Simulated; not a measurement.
# Ni2SrHg2, PBE with spin-orbit coupling: a self-consistent calculation at fixed positions

Program: an electronic-structure code (development build), plane waves with its own PAW datasets. The cell is a known structure type with other elements put in, at an estimated volume. It was generated, and needn't be a real material.

## Input

Lengths are in Å, energies in eV and positions fractional. Keys for the starting density, mixing and convergence are left out.

```yaml
crystal:
  lattice:
    - [0.0, 4.386372, 0.0]
    - [4.386372, 0.0, 0.0]
    - [2.193186, 2.193186, -5.298876]
  atoms:
    - { symbol: Ni, position: [0.75, 0.25, 0.5] }
    - { symbol: Ni, position: [0.25, 0.75, 0.5] }
    - { symbol: Sr, position: [0.0, 0.0, 0.0] }
    - { symbol: Hg, position: [0.375, 0.375, 0.25] }
    - { symbol: Hg, position: [0.625, 0.625, 0.75] }
kpoints:
  mp_grid: { grid: [5, 5, 4], shift: [0.5, 0.5, 0.0] }
magnetization:
  noncollinear: true
  spin_orbit: true
scf:
  occupations: { method: fermi_dirac }
hamiltonian:
  pseudopotentials: { kind: paw_fr }
  xc: pbe
basis:
  ecutwfc: 420
```

## Result

- Free energy: -42933.3446 eV per cell, -8586.6689 eV per atom (its zero depends on the PAW datasets)
- Energy extrapolated to zero smearing: -42933.2994 eV per cell
- Valence electrons: 86
- k-points at the start of the run: 33
- Spin: spinor wavefunctions, with every site's spin moment under 0.01 μB

Electrons near each atom are the smooth valence density's integral over a sphere (radii in Å: Ni 1.38, Sr 1.40, Hg 1.40). The spheres may overlap, only waves up to 11 Å⁻¹ are summed, and the values aren't ionic charges.

| Atom | Electrons |
|---|---|
| Ni 1 | 17.55 |
| Ni 2 | 17.55 |
| Sr 3 | 8.00 |
| Hg 4 | 18.86 |
| Hg 5 | 18.86 |

Long-wave Fourier components of the smooth valence density, as its integral over the cell times exp(-iG·r), in electrons:

| h k l | d, Å | Re | Im |
|---|---|---|---|
| 0 0 1 | 5.299 | -25.3 | 0.00 |
| 0 1 0 | 4.053 | -15.4 | 0.00 |
| 0 1 1 | 4.053 | -15.4 | 0.00 |
| 1 0 0 | 4.053 | -15.4 | 0.00 |
| 1 0 1 | 4.053 | -15.4 | 0.00 |
| 1 1 1 | 3.102 | 2.74 | 0.00 |
| 1 -1 0 | 3.102 | 2.74 | 0.00 |
| 0 1 2 | 2.751 | 20.4 | 0.00 |
| 0 1 -1 | 2.751 | 20.4 | 0.00 |
| 1 0 2 | 2.751 | 20.4 | 0.00 |
| 1 0 -1 | 2.751 | 20.4 | 0.00 |
| 1 1 0 | 2.677 | 29.6 | 0.00 |
| 1 1 2 | 2.677 | 29.6 | 0.00 |
| 1 -1 1 | 2.677 | 29.6 | 0.00 |

This state isn't known to be the ground state.
